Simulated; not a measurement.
# ZrKS2O8, BLYP: a self-consistent calculation at fixed positions

Program: an electronic-structure code (development build), plane waves with its own PAW datasets. The cell is a known structure type with other elements put in, at an estimated volume. It was generated, and needn't be a real material.

## Input

Lengths are in Å, energies in eV and positions fractional. Keys for the starting density, mixing and convergence are left out.

```yaml
crystal:
  lattice:
    - [4.18105, 2.648169, 0.0]
    - [4.18105, -2.648169, 0.0]
    - [0.684204, 0.0, -8.030324]
  atoms:
    - { symbol: Zr, position: [0.0, 0.0, 0.0] }
    - { symbol: K, position: [0.0, 0.0, 0.5] }
    - { symbol: S, position: [0.37, 0.37, 0.798] }
    - { symbol: S, position: [0.63, 0.63, 0.202] }
    - { symbol: O, position: [0.2369, 0.2369, 0.9372] }
    - { symbol: O, position: [0.7631, 0.7631, 0.0628] }
    - { symbol: O, position: [0.3124, 0.3124, 0.63] }
    - { symbol: O, position: [0.6876, 0.6876, 0.37] }
    - { symbol: O, position: [0.7071, 0.2411, 0.819] }
    - { symbol: O, position: [0.7589, 0.2929, 0.181] }
    - { symbol: O, position: [0.2929, 0.7589, 0.181] }
    - { symbol: O, position: [0.2411, 0.7071, 0.819] }
kpoints:
  mp_grid: { grid: [4, 4, 3], shift: [0.0, 0.0, 0.5] }
magnetization:
  spin_polarized: false
scf:
  occupations: { method: gaussian, width: 0.0156 }
  lower_state_search: "off"
hamiltonian:
  pseudopotentials: { kind: paw }
  xc: blyp
basis:
  ecutwfc: 420
```

## Result

- Free energy: -12108.7338 eV per cell, -1009.0611 eV per atom (its zero depends on the PAW datasets)
- Energy extrapolated to zero smearing: -12108.7338 eV per cell
- Valence electrons: 81
- k-points at the start of the run: 17
- Spin: not polarised

Electrons near each atom are the smooth valence density's integral over a sphere (radii in Å: Zr 1.40, K 1.40, S 1.32, O 0.95). The spheres may overlap, only waves up to 11 Å⁻¹ are summed, and the values aren't ionic charges.

| Atom | Electrons |
|---|---|
| Zr 1 | 10.76 |
| K 2 | 7.80 |
| S 3 | 9.52 |
| S 4 | 9.52 |
| O 5 | 6.00 |
| O 6 | 6.00 |
| O 7 | 5.90 |
| O 8 | 5.90 |
| O 9 | 5.96 |
| O 10 | 5.96 |
| O 11 | 5.96 |
| O 12 | 5.96 |

Long-wave Fourier components of the smooth valence density, as its integral over the cell times exp(-iG·r), in electrons:

| h k l | d, Å | Re | Im |
|---|---|---|---|
| 0 0 1 | 8.030 | 18.0 | 0.00 |
| 0 1 0 | 4.470 | 4.45 | 0.00 |
| 1 0 0 | 4.470 | 4.45 | 0.00 |
| 1 1 0 | 4.166 | 15.9 | 0.00 |
| 0 0 2 | 4.015 | 1.73 | 0.00 |
| 0 1 1 | 3.983 | 18.5 | 0.00 |
| 1 0 1 | 3.983 | 18.5 | 0.00 |
| 1 1 1 | 3.833 | -11.4 | 0.00 |
| 0 1 -1 | 3.832 | -12.8 | 0.00 |
| 1 0 -1 | 3.832 | -12.8 | 0.00 |
| 1 1 -1 | 3.576 | 20.3 | 0.00 |
| 0 1 2 | 3.057 | 15.8 | 0.00 |
| 1 0 2 | 3.057 | 15.8 | 0.00 |
| 1 1 2 | 3.022 | -5.18 | 0.00 |

This state isn't known to be the ground state.
